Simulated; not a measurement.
# N2F6H6Ga2Re, PBEsol: a self-consistent calculation at fixed positions

Program: an electronic-structure code (development build), plane waves with its own PAW datasets. The cell is a crystal's, with a point defect. It was generated, and needn't be a real material.

## Input

Lengths are in Å, energies in eV and positions fractional. Keys for the starting density, mixing and convergence are left out.

```yaml
crystal:
  lattice:
    - [-5.605547, -0.010156, -0.037645]
    - [-0.010156, -5.550841, -0.010023]
    - [0.039177, 2.784499, 5.049588]
  atoms:
    - { symbol: "N", position: [0.756516, 0.311881, 0.151293] }
    - { symbol: "N", position: [0.221147, 0.835441, 0.169403] }
    - { symbol: F, position: [0.725429, 0.971458, 0.428222] }
    - { symbol: F, position: [0.276838, 0.465551, 0.416572] }
    - { symbol: F, position: [0.492397, 0.398609, 0.782916] }
    - { symbol: F, position: [0.501805, 0.926231, 0.79952] }
    - { symbol: H, position: [0.711222, 0.554192, 0.268445] }
    - { symbol: H, position: [0.270784, 0.731239, 0.290519] }
    - { symbol: H, position: [0.286636, 0.069703, 0.254438] }
    - { symbol: H, position: [0.727988, 0.226427, 0.277837] }
    - { symbol: Ga, position: [0.745306, 0.1401, 0.793622] }
    - { symbol: Ga, position: [0.240271, 0.655926, 0.822152] }
    - { symbol: H, position: [0.943247, 0.35929, 0.234691] }
    - { symbol: H, position: [0.046542, 0.863222, 0.243396] }
    - { symbol: F, position: [0.002988, 0.383212, 0.777657] }
    - { symbol: F, position: [0.995261, 0.889244, 0.773112] }
    - { symbol: Re, position: [0.797644, 0.749941, 0.960227] }
kpoints:
  mp_grid: { grid: [3, 4, 4], shift: [0.5, 0.0, 0.5] }
magnetization:
  spin_polarized: false
scf:
  occupations: { method: fermi_dirac }
  lower_state_search: "off"
hamiltonian:
  pseudopotentials: { kind: paw }
  xc: pbesol
total_charge: -1
basis:
  ecutwfc: 420
```

## Result

- Free energy: -23861.4112 eV per cell, -1403.6124 eV per atom (its zero depends on the PAW datasets)
- Energy extrapolated to zero smearing: -23861.2926 eV per cell
- Valence electrons: 100
- k-points at the start of the run: 24
- Spin: not polarised

Electrons near each atom are the smooth valence density's integral over a sphere (radii in Å: N 1.02, F 0.96, H 0.66, Ga 1.40, Re 1.40). The spheres may overlap, only waves up to 11 Å⁻¹ are summed, and the values aren't ionic charges.

| Atom | Electrons |
|---|---|
| N 1 | 5.36 |
| N 2 | 5.41 |
| F 3 | 6.73 |
| F 4 | 6.67 |
| F 5 | 6.75 |
| F 6 | 6.78 |
| H 7 | 0.69 |
| H 8 | 0.75 |
| H 9 | 0.67 |
| H 10 | 0.88 |
| Ga 11 | 13.60 |
| Ga 12 | 13.22 |
| H 13 | 0.79 |
| H 14 | 0.93 |
| F 15 | 6.79 |
| F 16 | 6.84 |
| Re 17 | 14.01 |

Long-wave Fourier components of the smooth valence density, as its integral over the cell times exp(-iG·r), in electrons:

| h k l | d, Å | Re | Im |
|---|---|---|---|
| 1 0 0 | 5.605 | 3.81 | 12.0 |
| 0 0 1 | 5.044 | 17.6 | 30.4 |
| 0 1 -1 | 4.871 | 1.81 | 11.1 |
| 0 1 0 | 4.856 | 2.13 | 10.8 |
| 1 0 -1 | 3.775 | 7.69 | 7.45 |
| 1 0 1 | 3.725 | 0.98 | 8.41 |
| 1 1 -1 | 3.694 | 12.9 | -9.61 |
| 1 -1 0 | 3.676 | -12.0 | 14.1 |
| 1 1 0 | 3.664 | 11.0 | 24.0 |
| 1 -1 1 | 3.659 | -11.3 | -18.1 |
| 0 1 -2 | 2.881 | 4.47 | 9.68 |
| 0 1 1 | 2.872 | -1.36 | 9.99 |
| 2 0 0 | 2.803 | -20.1 | 2.78 |
| 0 2 -1 | 2.775 | -21.1 | -1.12 |

This state isn't known to be the ground state.
